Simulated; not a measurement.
# TbCoO3, PBE: a self-consistent calculation at fixed positions

Program: an electronic-structure code (development build), plane waves with its own PAW datasets. The cell is a known structure type with other elements put in, then strained and with its atoms displaced. It was generated, and needn't be a real material.

## Input

Lengths are in Å, energies in eV and positions fractional. Keys for the starting density, mixing and convergence are left out.

```yaml
crystal:
  lattice:
    - [3.701138, 0.019428, -0.000956]
    - [0.019428, 3.725706, -0.01737]
    - [-0.000956, -0.01737, 3.696145]
  atoms:
    - { symbol: Tb, position: [0.022894, 0.961671, 0.958501] }
    - { symbol: Co, position: [0.494439, 0.419187, 0.531741] }
    - { symbol: O, position: [0.490321, 0.518664, 0.009134] }
    - { symbol: O, position: [0.968582, 0.446431, 0.551647] }
    - { symbol: O, position: [0.490273, 0.983338, 0.557443] }
kpoints:
  mp_grid: { grid: [5, 5, 5], shift: [0.0, 0.0, 0.0] }
magnetization:
  spin_polarized: false
scf:
  occupations: { method: fermi_dirac }
  lower_state_search: "off"
hamiltonian:
  pseudopotentials: { kind: paw }
  xc: pbe
basis:
  ecutwfc: 420
```

## Result

- Free energy: -16768.6337 eV per cell, -3353.7267 eV per atom (its zero depends on the PAW datasets)
- Energy extrapolated to zero smearing: -16768.2410 eV per cell
- Valence electrons: 54
- k-points at the start of the run: 63
- Spin: not polarised

Electrons near each atom are the smooth valence density's integral over a sphere (radii in Å: Tb 1.40, Co 1.39, O 0.95). The spheres may overlap, only waves up to 11 Å⁻¹ are summed, and the values aren't ionic charges.

| Atom | Electrons |
|---|---|
| Tb 1 | 16.89 |
| Co 2 | 18.91 |
| O 3 | 5.72 |
| O 4 | 5.77 |
| O 5 | 5.86 |

Long-wave Fourier components of the smooth valence density, as the integral over the cell of the density times exp(-iG·r), in electrons:

| h k l | d, Å | Re | Im |
|---|---|---|---|
| 0 1 0 | 3.725 | -3.65 | -3.99 |
| 1 0 0 | 3.701 | -5.43 | -2.04 |
| 0 0 1 | 3.696 | -4.83 | 9.25 |
| 1 1 0 | 2.639 | 16.9 | 4.03 |
| 0 1 -1 | 2.636 | 14.7 | 8.27 |
| 1 0 -1 | 2.616 | 16.9 | -2.27 |
| 1 0 1 | 2.615 | 17.5 | -1.37 |
| 1 -1 0 | 2.612 | 15.8 | -7.71 |
| 0 1 1 | 2.612 | 16.2 | 10.4 |
| 1 1 -1 | 2.155 | 9.29 | -4.06 |
| 1 1 1 | 2.141 | 8.13 | -0.84 |
| 1 -1 1 | 2.139 | 9.73 | 2.91 |
| 1 -1 -1 | 2.127 | 6.52 | 0.17 |
| 0 2 0 | 1.863 | 18.3 | 12.5 |

This state isn't known to be the ground state. Spin polarisation was switched off, and a magnetic state may lie much lower.
